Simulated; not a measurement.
# RhHf, a composed functional: a self-consistent calculation at fixed positions

Program: an electronic-structure code (development build), plane waves with its own PAW datasets. The cell is a known structure type with other elements put in, at an estimated volume. It was generated, and needn't be a real material.

## Input

Lengths are in Å, energies in eV and positions fractional. Keys for the starting density, mixing and convergence are left out.

```yaml
crystal:
  lattice:
    - [3.226271, 0.0, 0.0]
    - [0.0, 3.226271, 0.0]
    - [0.0, 0.0, 3.226271]
  atoms:
    - { symbol: Rh, position: [0.5, 0.5, 0.5] }
    - { symbol: Hf, position: [0.0, 0.0, 0.0] }
kpoints:
  mp_grid: { grid: [4, 4, 4], shift: [0, 0, 0] }
magnetization:
  spin_polarized: false
scf:
  occupations: { method: fermi_dirac }
hamiltonian:
  pseudopotentials: { kind: paw }
  xc: { preset: r2scan0, exx: 0.103 }
basis:
  ecutwfc: 500
```

## Result

The hybrid ran on the mesh above. Its free energy and density were then corrected to a 6×6×6 mesh, by adding the change that an r2SCAN run showed between the two meshes.

- Free energy: -22147.6212 eV per cell, -11073.8106 eV per atom (its zero depends on the PAW datasets)
- Valence electrons: 43
- k-points at the start of the run: 10
- Spin: not polarised

Electrons near each atom are the smooth valence density's integral over a sphere (radii in Å: Rh 1.40, Hf 1.40). The spheres may overlap, only waves up to 11 Å⁻¹ are summed, and the values aren't ionic charges.

| Atom | Electrons |
|---|---|
| Rh 1 | 16.51 |
| Hf 2 | 24.05 |

Long-wave Fourier components of the smooth valence density, as its integral over the cell times exp(-iG·r), in electrons:

| h k l | d, Å | Re | Im |
|---|---|---|---|
| 0 0 1 | 3.226 | 6.77 | 0.00 |
| 0 1 0 | 3.226 | 6.77 | 0.00 |
| 1 0 0 | 3.226 | 6.77 | 0.00 |
| 0 1 1 | 2.281 | 21.9 | 0.00 |
| 0 1 -1 | 2.281 | 21.9 | 0.00 |
| 1 0 1 | 2.281 | 21.9 | 0.00 |
| 1 0 -1 | 2.281 | 21.9 | 0.00 |
| 1 1 0 | 2.281 | 21.9 | 0.00 |
| 1 -1 0 | 2.281 | 21.9 | 0.00 |
| 1 1 1 | 1.863 | 5.30 | 0.00 |
| 1 1 -1 | 1.863 | 5.30 | 0.00 |
| 1 -1 1 | 1.863 | 5.30 | 0.00 |
| 1 -1 -1 | 1.863 | 5.30 | 0.00 |
| 0 0 2 | 1.613 | 13.4 | 0.00 |

This state isn't known to be the ground state.
